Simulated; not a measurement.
# Cs, a composed functional: a self-consistent calculation at fixed positions

Program: an electronic-structure code (development build), plane waves with its own PAW datasets. The cell is a known structure type with other elements put in, at an estimated volume. It was generated, and needn't be a real material.

## Input

Lengths are in Å, energies in eV and positions fractional. Keys for the starting density, mixing and convergence are left out.

```yaml
crystal:
  lattice:
    - [0.0, 2.915401, 2.915401]
    - [2.915401, 0.0, 2.915401]
    - [2.915401, 2.915401, 0.0]
  atoms:
    - { symbol: Cs, position: [0.0, 0.0, 0.0] }
kpoints:
  mp_grid: { grid: [5, 5, 5], shift: [0.0, 0.0, 0.0] }
magnetization:
  spin_polarized: false
scf:
  occupations: { method: fermi_dirac }
  lower_state_search: "off"
hamiltonian:
  pseudopotentials: { kind: paw }
  xc: { exchange: r2scan, correlation: pbesol }
basis:
  ecutwfc: 500
```

## Result

- Free energy: -5695.2237 eV per cell, -5695.2237 eV per atom (its zero depends on the PAW datasets)
- Energy extrapolated to zero smearing: -5695.1914 eV per cell
- Valence electrons: 9
- k-points at the start of the run: 10
- Spin: not polarised

Electrons near each atom are the smooth valence density's integral over a sphere (radii in Å: Cs 1.40). The spheres may overlap, only waves up to 11 Å⁻¹ are summed, and the values aren't ionic charges.

| Atom | Electrons |
|---|---|
| Cs 1 | 6.71 |

Long-wave Fourier components of the smooth valence density, as its integral over the cell times exp(-iG·r), in electrons:

| h k l | d, Å | Re | Im |
|---|---|---|---|
| 0 0 1 | 3.366 | 3.56 | 0.00 |
| 0 1 0 | 3.366 | 3.56 | 0.00 |
| 1 0 0 | 3.366 | 3.56 | 0.00 |
| 1 1 1 | 3.366 | 3.56 | 0.00 |
| 0 1 1 | 2.915 | 2.86 | 0.00 |
| 1 0 1 | 2.915 | 2.86 | 0.00 |
| 1 1 0 | 2.915 | 2.86 | 0.00 |
| 0 1 -1 | 2.062 | 0.74 | 0.00 |
| 1 0 -1 | 2.062 | 0.74 | 0.00 |
| 1 1 2 | 2.062 | 0.74 | 0.00 |
| 1 2 1 | 2.062 | 0.74 | 0.00 |
| 1 -1 0 | 2.062 | 0.74 | 0.00 |
| 2 1 1 | 2.062 | 0.74 | 0.00 |
| 0 1 2 | 1.758 | 0.05 | 0.00 |

This state isn't known to be the ground state.
